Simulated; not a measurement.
# LaF2, PBE: a self-consistent calculation at fixed positions

Program: an electronic-structure code (development build), plane waves with its own PAW datasets. The system is an isolated atom, molecule or cluster in a periodic box.

## Input

Lengths are in Å, energies in eV and positions fractional. Keys for the starting density, mixing and convergence are left out.

```yaml
crystal:
  lattice:
    - [9.44933, 0.0, 0.0]
    - [0.0, 9.852298, 0.0]
    - [0.0, 0.0, 11.767134]
  atoms:
    - { symbol: La, position: [0.434014069, 0.597408896, 0.439231926] }
    - { symbol: F, position: [0.419759653, 0.552754271, 0.662921522] }
    - { symbol: F, position: [0.580240347, 0.402591104, 0.337078478] }
kpoints:
  mp_grid: { grid: [1, 1, 1], shift: [0.0, 0.0, 0.0] }
magnetization:
  spin_polarized: false
scf:
  occupations: { method: fermi_dirac, width: 0.0383 }
  lower_state_search: "off"
hamiltonian:
  pseudopotentials: { kind: paw }
  xc: pbe
basis:
  ecutwfc: 420
```

## Result

- Free energy: -7865.8842 eV per cell, -2621.9614 eV per atom (its zero depends on the PAW datasets)
- Energy extrapolated to zero smearing: -7865.8429 eV per cell
- Valence electrons: 25
- k-points at the start of the run: 1
- Spin: not polarised

Electrons near each atom are the smooth valence density's integral over a sphere (radii in Å: La 1.40, F 0.96). The spheres may overlap, only waves up to 11 Å⁻¹ are summed, and the values aren't ionic charges.

| Atom | Electrons |
|---|---|
| La 1 | 8.04 |
| F 2 | 6.57 |
| F 3 | 6.58 |

Long-wave Fourier components of the smooth valence density, as its integral over the cell times exp(-iG·r), in electrons:

| h k l | d, Å | Re | Im |
|---|---|---|---|
| 0 0 1 | 11.767 | -16.3 | -3.45 |
| 0 1 0 | 9.852 | -20.3 | 3.34 |
| 1 0 0 | 9.449 | -20.9 | -3.55 |
| 0 1 1 | 7.554 | 9.26 | -1.77 |
| 0 1 -1 | 7.554 | 16.7 | -5.41 |
| 1 0 1 | 7.368 | 18.2 | 5.92 |
| 1 0 -1 | 7.368 | 8.93 | 0.28 |
| 1 1 0 | 6.820 | 21.9 | 0.43 |
| 1 -1 0 | 6.820 | 12.1 | 5.89 |
| 1 1 1 | 5.900 | -14.9 | -2.45 |
| 1 1 -1 | 5.900 | -13.1 | 3.17 |
| 1 -1 1 | 5.900 | -15.0 | -5.71 |
| 1 -1 -1 | 5.900 | -0.40 | -5.46 |
| 0 0 2 | 5.884 | -0.84 | 5.35 |

This state isn't known to be the ground state.
